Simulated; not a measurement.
# Lu4Ge8Co4, r2SCAN: a self-consistent calculation at fixed positions

Program: an electronic-structure code (development build), plane waves with its own PAW datasets. The cell is a known structure type with other elements put in, then strained and with its atoms displaced. It was generated, and needn't be a real material.

## Input

Lengths are in Å, energies in eV and positions fractional. Keys for the starting density, mixing and convergence are left out.

```yaml
crystal:
  lattice:
    - [0.044514, 8.330735, -0.372083]
    - [4.21594, 0.02164, 0.14846]
    - [1.844691, 4.524092, -7.972593]
  atoms:
    - { symbol: Lu, position: [0.774405, 0.288124, 0.409421] }
    - { symbol: Lu, position: [0.208683, 0.765636, 0.588054] }
    - { symbol: Lu, position: [0.737996, 0.420165, 0.000443] }
    - { symbol: Lu, position: [0.266619, 0.54995, 0.008893] }
    - { symbol: Ge, position: [0.947623, 0.934914, 0.128237] }
    - { symbol: Ge, position: [0.041668, 0.036167, 0.865487] }
    - { symbol: Ge, position: [0.463638, 0.285247, 0.404035] }
    - { symbol: Ge, position: [0.158063, 0.338333, 0.395098] }
    - { symbol: Ge, position: [0.537769, 0.697943, 0.615381] }
    - { symbol: Ge, position: [0.858924, 0.667037, 0.598333] }
    - { symbol: Ge, position: [0.589668, 0.130461, 0.829233] }
    - { symbol: Ge, position: [0.412339, 0.925719, 0.135947] }
    - { symbol: Co, position: [0.39067, 0.125002, 0.702574] }
    - { symbol: Co, position: [0.866801, 0.138069, 0.691988] }
    - { symbol: Co, position: [0.567169, 0.879679, 0.320228] }
    - { symbol: Co, position: [0.111823, 0.842954, 0.301769] }
kpoints:
  mp_grid: { grid: [3, 4, 3], shift: [0.5, 0.5, 0.5] }
magnetization:
  spin_polarized: false
scf:
  occupations: { method: fermi_dirac }
  lower_state_search: "off"
hamiltonian:
  pseudopotentials: { kind: paw }
  xc: r2scan
basis:
  ecutwfc: 500
```

## Result

- Free energy: -113927.8785 eV per cell, -7120.4924 eV per atom (its zero depends on the PAW datasets)
- Energy extrapolated to zero smearing: -113927.7388 eV per cell
- Valence electrons: 280
- k-points at the start of the run: 18
- Spin: not polarised

Electrons near each atom are the smooth valence density's integral over a sphere (radii in Å: Lu 1.40, Ge 1.40, Co 1.39). The spheres may overlap, only waves up to 11 Å⁻¹ are summed, and the values aren't ionic charges.

| Atom | Electrons |
|---|---|
| Lu 1 | 23.00 |
| Lu 2 | 23.04 |
| Lu 3 | 22.79 |
| Lu 4 | 22.85 |
| Ge 5 | 13.34 |
| Ge 6 | 13.44 |
| Ge 7 | 13.74 |
| Ge 8 | 13.26 |
| Ge 9 | 13.37 |
| Ge 10 | 13.35 |
| Ge 11 | 13.61 |
| Ge 12 | 13.32 |
| Co 13 | 17.05 |
| Co 14 | 17.44 |
| Co 15 | 17.18 |
| Co 16 | 17.17 |

Long-wave Fourier components of the smooth valence density, as its integral over the cell times exp(-iG·r), in electrons:

| h k l | d, Å | Re | Im |
|---|---|---|---|
| 0 0 1 | 7.822 | -24.6 | 1.74 |
| 1 0 1 | 7.623 | -2.43 | -1.23 |
| 1 0 0 | 7.079 | -5.91 | -1.25 |
| 1 0 2 | 4.606 | -11.8 | -3.17 |
| 1 0 -1 | 4.249 | 5.83 | -0.46 |
| 2 0 1 | 4.153 | -27.9 | 2.42 |
| 0 1 0 | 4.139 | 20.4 | -3.59 |
| 0 1 1 | 3.991 | 2.55 | 1.78 |
| 0 0 2 | 3.911 | 15.7 | -2.04 |
| 2 0 2 | 3.812 | -3.52 | 7.34 |
| 1 1 1 | 3.777 | 10.5 | 8.10 |
| 1 -1 0 | 3.730 | -40.1 | -14.0 |
| 2 0 0 | 3.539 | -19.0 | 2.33 |
| 1 -1 1 | 3.512 | 14.8 | 9.52 |

This state isn't known to be the ground state.
